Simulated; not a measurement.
# Ir2Cr6, PBE: a self-consistent calculation at fixed positions

Program: an electronic-structure code (development build), plane waves with its own PAW datasets. The cell is strained, with displaced atoms. It was generated, and needn't be a real material.

## Input

Lengths are in Å, energies in eV and positions fractional. Keys for the starting density, mixing and convergence are left out.

```yaml
crystal:
  lattice:
    - [4.725476, -0.006423, -0.002358]
    - [-0.006423, 4.736236, -0.014561]
    - [-0.002358, -0.014561, 4.722648]
  atoms:
    - { symbol: Ir, position: [0.994749, 0.004209, 0.998095] }
    - { symbol: Ir, position: [0.528626, 0.539792, 0.447769] }
    - { symbol: Cr, position: [0.267097, 0.052772, 0.481843] }
    - { symbol: Cr, position: [0.520681, 0.746966, 0.049115] }
    - { symbol: Cr, position: [0.731373, 0.099659, 0.469475] }
    - { symbol: Cr, position: [0.511782, 0.187606, 0.963338] }
    - { symbol: Cr, position: [0.012329, 0.503717, 0.749986] }
    - { symbol: Cr, position: [0.033109, 0.439524, 0.195151] }
kpoints:
  mp_grid: { grid: [4, 4, 4], shift: [0.0, 0.5, 0.0] }
magnetization:
  spin_polarized: false
scf:
  occupations: { method: fermi_dirac }
  lower_state_search: "off"
hamiltonian:
  pseudopotentials: { kind: paw }
  xc: pbe
basis:
  ecutwfc: 420
```

## Result

- Free energy: -44135.0371 eV per cell, -5516.8796 eV per atom (its zero depends on the PAW datasets)
- Energy extrapolated to zero smearing: -44134.8775 eV per cell
- Valence electrons: 118
- k-points at the start of the run: 32
- Spin: not polarised

Electrons near each atom are the smooth valence density's integral over a sphere (radii in Å: Ir 1.40, Cr 1.40). The spheres may overlap, only waves up to 11 Å⁻¹ are summed, and the values aren't ionic charges.

| Atom | Electrons |
|---|---|
| Ir 1 | 16.36 |
| Ir 2 | 16.40 |
| Cr 3 | 13.82 |
| Cr 4 | 14.26 |
| Cr 5 | 14.11 |
| Cr 6 | 13.98 |
| Cr 7 | 13.73 |
| Cr 8 | 14.16 |

Long-wave Fourier components of the smooth valence density, as its integral over the cell times exp(-iG·r), in electrons:

| h k l | d, Å | Re | Im |
|---|---|---|---|
| 0 1 0 | 4.736 | 2.69 | -10.9 |
| 1 0 0 | 4.726 | -2.59 | 1.92 |
| 0 0 1 | 4.723 | 4.12 | -7.97 |
| 0 1 -1 | 3.354 | 3.13 | 4.91 |
| 1 -1 0 | 3.350 | -4.24 | 6.16 |
| 1 0 -1 | 3.342 | 7.01 | -5.57 |
| 1 1 0 | 3.341 | -2.75 | -5.99 |
| 1 0 1 | 3.339 | 7.89 | 5.35 |
| 0 1 1 | 3.334 | 4.74 | 6.07 |
| 1 -1 1 | 2.737 | 8.26 | -0.67 |
| 1 1 -1 | 2.734 | 1.70 | 7.13 |
| 1 -1 -1 | 2.728 | -9.75 | 9.55 |
| 1 1 1 | 2.721 | -13.3 | -0.63 |
| 0 2 0 | 2.368 | 22.6 | -17.0 |

This state isn't known to be the ground state.
